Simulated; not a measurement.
# CuLi2O2, PBE: a self-consistent calculation at fixed positions

Program: an electronic-structure code (development build), plane waves with its own PAW datasets. The cell is a known structure type with other elements put in, then strained and with its atoms displaced. It was generated, and needn't be a real material.

## Input

Lengths are in Å, energies in eV and positions fractional. Keys for the starting density, mixing and convergence are left out.

```yaml
crystal:
  lattice:
    - [0.014512, 2.812632, 0.046191]
    - [3.754433, 0.019546, 0.006098]
    - [1.87712, 1.341076, -4.616633]
  atoms:
    - { symbol: Cu, position: [0.003777, 0.501786, 0.008268] }
    - { symbol: Li, position: [0.306243, 0.787485, 0.411957] }
    - { symbol: Li, position: [0.706337, 0.199304, 0.602071] }
    - { symbol: O, position: [0.360726, 0.362346, 0.279157] }
    - { symbol: O, position: [0.680329, 0.668345, 0.706244] }
kpoints:
  mp_grid: { grid: [7, 5, 4], shift: [0.5, 0.5, 0.0] }
magnetization:
  spin_polarized: false
scf:
  occupations: { method: fermi_dirac }
  lower_state_search: "off"
hamiltonian:
  pseudopotentials: { kind: paw }
  xc: pbe
basis:
  ecutwfc: 420
```

## Result

- Free energy: -8171.1710 eV per cell, -1634.2342 eV per atom (its zero depends on the PAW datasets)
- Energy extrapolated to zero smearing: -8171.1292 eV per cell
- Valence electrons: 37
- k-points at the start of the run: 71
- Spin: not polarised

Electrons near each atom are the smooth valence density's integral over a sphere (radii in Å: Cu 1.40, Li 1.40, O 0.95). The spheres may overlap, only waves up to 11 Å⁻¹ are summed, and the values aren't ionic charges.

| Atom | Electrons |
|---|---|
| Cu 1 | 19.28 |
| Li 2 | 3.75 |
| Li 3 | 3.67 |
| O 4 | 5.71 |
| O 5 | 5.69 |

Long-wave Fourier components of the smooth valence density, as its integral over the cell times exp(-iG·r), in electrons:

| h k l | d, Å | Re | Im |
|---|---|---|---|
| 0 0 1 | 4.641 | 10.3 | -0.80 |
| 0 1 0 | 3.484 | -19.9 | 0.79 |
| 0 1 1 | 3.477 | -20.6 | 1.28 |
| 1 0 0 | 2.715 | 8.22 | 0.30 |
| 1 0 1 | 2.667 | 6.86 | -0.47 |
| 0 1 -1 | 2.391 | -8.48 | -1.74 |
| 0 1 2 | 2.384 | -8.81 | 1.56 |
| 0 0 2 | 2.321 | 7.36 | -2.03 |
| 1 1 1 | 2.262 | -8.78 | -0.03 |
| 1 -1 0 | 2.239 | -8.61 | 0.19 |
| 1 0 -1 | 2.115 | 20.5 | -0.73 |
| 1 1 0 | 2.056 | -11.4 | 0.96 |
| 1 0 2 | 2.048 | 19.3 | -1.99 |
| 1 -1 -1 | 2.036 | -10.7 | -0.41 |

This state isn't known to be the ground state.
